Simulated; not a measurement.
# S2Au4, PBE with spin-orbit coupling: a self-consistent calculation at fixed positions

Program: an electronic-structure code (development build), plane waves with its own PAW datasets. The cell is strained, with displaced atoms. It was generated, and needn't be a real material.

## Input

Lengths are in Å, energies in eV and positions fractional. Keys for the starting density, mixing and convergence are left out.

```yaml
crystal:
  lattice:
    - [5.110264, -0.007328, 0.021812]
    - [-0.007328, 5.099088, 0.021458]
    - [0.021812, 0.021458, 5.121677]
  atoms:
    - { symbol: S, position: [0.990337, 0.97313, 0.990702] }
    - { symbol: S, position: [0.539063, 0.500759, 0.49286] }
    - { symbol: Au, position: [0.249647, 0.23289, 0.24766] }
    - { symbol: Au, position: [0.268289, 0.762194, 0.744164] }
    - { symbol: Au, position: [0.760921, 0.737634, 0.192728] }
    - { symbol: Au, position: [0.773953, 0.234381, 0.762538] }
kpoints:
  mp_grid: { grid: [4, 4, 4], shift: [0.5, 0.5, 0.0] }
magnetization:
  noncollinear: true
  spin_orbit: true
scf:
  occupations: { method: fermi_dirac, width: 0.0117 }
hamiltonian:
  pseudopotentials: { kind: paw_fr }
  xc: pbe
basis:
  ecutwfc: 420
```

## Result

- Free energy: -54549.9762 eV per cell, -9091.6627 eV per atom (its zero depends on the PAW datasets)
- Energy extrapolated to zero smearing: -54549.9762 eV per cell
- Valence electrons: 88
- k-points at the start of the run: 32
- Spin: spinor wavefunctions, with every site's spin moment under 0.01 μB

Electrons near each atom are the smooth valence density's integral over a sphere (radii in Å: S 1.32, Au 1.40). The spheres may overlap, only waves up to 11 Å⁻¹ are summed, and the values aren't ionic charges.

| Atom | Electrons |
|---|---|
| S 1 | 6.75 |
| S 2 | 5.79 |
| Au 3 | 17.86 |
| Au 4 | 18.00 |
| Au 5 | 18.36 |
| Au 6 | 18.14 |

Long-wave Fourier components of the smooth valence density, as the integral over the cell of the density times exp(-iG·r), in electrons:

| h k l | d, Å | Re | Im |
|---|---|---|---|
| 0 0 1 | 5.121 | 6.48 | 1.03 |
| 1 0 0 | 5.110 | 1.83 | 1.18 |
| 0 1 0 | 5.099 | 3.20 | 0.81 |
| 1 0 1 | 3.633 | 6.26 | 5.39 |
| 0 1 1 | 3.629 | 5.33 | 5.73 |
| 1 -1 0 | 3.615 | 6.66 | -0.68 |
| 1 1 0 | 3.604 | 6.17 | -4.87 |
| 1 0 -1 | 3.602 | 7.76 | 5.55 |
| 0 1 -1 | 3.598 | 7.15 | 1.31 |
| 1 1 1 | 2.964 | -2.34 | 46.4 |
| 1 -1 1 | 2.953 | -2.33 | -44.8 |
| 1 -1 -1 | 2.953 | 9.85 | 44.7 |
| 1 1 -1 | 2.931 | -5.11 | -43.6 |
| 0 0 2 | 2.561 | -33.5 | -5.62 |

This state isn't known to be the ground state.
